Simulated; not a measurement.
# Rb2Br2S2, PBE: a self-consistent calculation at fixed positions

Program: an electronic-structure code (development build), plane waves with its own PAW datasets. The cell is a known structure type with other elements put in, at an estimated volume. It was generated, and needn't be a real material.

## Input

Lengths are in Å, energies in eV and positions fractional. Keys for the starting density, mixing and convergence are left out.

```yaml
crystal:
  lattice:
    - [3.484534, 4.261324, 0.0]
    - [3.484534, -4.261324, 0.0]
    - [0.0, 0.0, -6.92393]
  atoms:
    - { symbol: Rb, position: [0.3753, 0.6247, 0.75] }
    - { symbol: Rb, position: [0.6247, 0.3753, 0.25] }
    - { symbol: Br, position: [0.0, 0.0, 0.0] }
    - { symbol: Br, position: [0.0, 0.0, 0.5] }
    - { symbol: S, position: [0.8, 0.2, 0.75] }
    - { symbol: S, position: [0.2, 0.8, 0.25] }
kpoints:
  mp_grid: { grid: [4, 4, 3], shift: [0.5, 0.5, 0.5] }
magnetization:
  spin_polarized: false
scf:
  occupations: { method: fermi_dirac, width: 0.0116 }
  lower_state_search: "off"
hamiltonian:
  pseudopotentials: { kind: paw }
  xc: pbe
basis:
  ecutwfc: 420
```

## Result

- Free energy: -13909.1675 eV per cell, -2318.1946 eV per atom (its zero depends on the PAW datasets)
- Energy extrapolated to zero smearing: -13909.1675 eV per cell
- Valence electrons: 44
- k-points at the start of the run: 12
- Spin: not polarised

Electrons near each atom are the smooth valence density's integral over a sphere (radii in Å: Rb 1.40, Br 1.40, S 1.32). The spheres may overlap, only waves up to 11 Å⁻¹ are summed, and the values aren't ionic charges.

| Atom | Electrons |
|---|---|
| Rb 1 | 7.43 |
| Rb 2 | 7.43 |
| Br 3 | 6.09 |
| Br 4 | 6.09 |
| S 5 | 5.26 |
| S 6 | 5.26 |

Long-wave Fourier components of the smooth valence density, as its integral over the cell times exp(-iG·r), in electrons:

| h k l | d, Å | Re | Im |
|---|---|---|---|
| 0 1 0 | 5.395 | 4.09 | 0.00 |
| 1 0 0 | 5.395 | 4.09 | 0.00 |
| 1 -1 0 | 4.261 | 2.23 | 0.00 |
| 0 1 1 | 4.256 | -0.51 | 0.00 |
| 0 1 -1 | 4.256 | 0.51 | 0.00 |
| 1 0 1 | 4.256 | 0.51 | 0.00 |
| 1 0 -1 | 4.256 | -0.51 | 0.00 |
| 1 -1 1 | 3.629 | -14.1 | 0.00 |
| 1 -1 -1 | 3.629 | 14.1 | 0.00 |
| 1 1 0 | 3.485 | 23.1 | 0.00 |
| 0 0 2 | 3.462 | -9.46 | 0.00 |
| 0 1 2 | 2.914 | 9.57 | 0.00 |
| 0 1 -2 | 2.914 | 9.57 | 0.00 |
| 1 0 2 | 2.914 | 9.57 | 0.00 |

This state isn't known to be the ground state.
